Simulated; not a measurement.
# ThGe, a composed functional: a self-consistent calculation at fixed positions

Program: an electronic-structure code (development build), plane waves with its own PAW datasets. The cell matches entry 1539175 of the Crystallography Open Database, at 0.976 times its volume per atom.

## Input

Lengths are in Å, energies in eV and positions fractional. Keys for the starting density, mixing and convergence are left out.

```yaml
crystal:
  lattice:
    - [0.0, 2.99232991, 2.99232991]
    - [2.99232991, 0.0, 2.99232991]
    - [2.99232991, 2.99232991, 0.0]
  atoms:
    - { symbol: Th, position: [0.5, 0.5, 0.5] }
    - { symbol: Ge, position: [0.0, 0.0, 0.0] }
kpoints:
  mp_grid: { grid: [5, 5, 5], shift: [0.0, 0.0, 0.0] }
magnetization:
  spin_polarized: false
scf:
  occupations: { method: fermi_dirac }
  lower_state_search: "off"
hamiltonian:
  pseudopotentials: { kind: paw }
  xc: { exchange: { slater: 0.18, pbe: 0.82 }, correlation: pbe }
basis:
  ecutwfc: 420
```

## Result

- Free energy: -17425.3187 eV per cell, -8712.6594 eV per atom (its zero depends on the PAW datasets)
- Energy extrapolated to zero smearing: -17425.3006 eV per cell
- Valence electrons: 26
- k-points at the start of the run: 10
- Spin: not polarised

Electrons near each atom are the smooth valence density's integral over a sphere (radii in Å: Th 1.40, Ge 1.40). The spheres may overlap, only waves up to 11 Å⁻¹ are summed, and the values aren't ionic charges.

| Atom | Electrons |
|---|---|
| Th 1 | 8.51 |
| Ge 2 | 13.24 |

Long-wave Fourier components of the smooth valence density, as its integral over the cell times exp(-iG·r), in electrons:

| h k l | d, Å | Re | Im |
|---|---|---|---|
| 1 1 1 | 3.455 | 5.62 | 0.00 |
| 0 0 1 | 3.455 | 5.62 | 0.00 |
| 0 1 0 | 3.455 | 5.62 | 0.00 |
| 1 0 0 | 3.455 | 5.62 | 0.00 |
| 0 1 1 | 2.992 | 13.4 | 0.00 |
| 1 0 1 | 2.992 | 13.4 | 0.00 |
| 1 1 0 | 2.992 | 13.4 | 0.00 |
| 0 1 -1 | 2.116 | 8.95 | 0.00 |
| 1 0 -1 | 2.116 | 8.95 | 0.00 |
| 1 1 2 | 2.116 | 8.95 | 0.00 |
| 1 2 1 | 2.116 | 8.95 | 0.00 |
| 1 -1 0 | 2.116 | 8.95 | 0.00 |
| 2 1 1 | 2.116 | 8.95 | 0.00 |
| 0 1 2 | 1.804 | 6.08 | 0.00 |

This state isn't known to be the ground state.
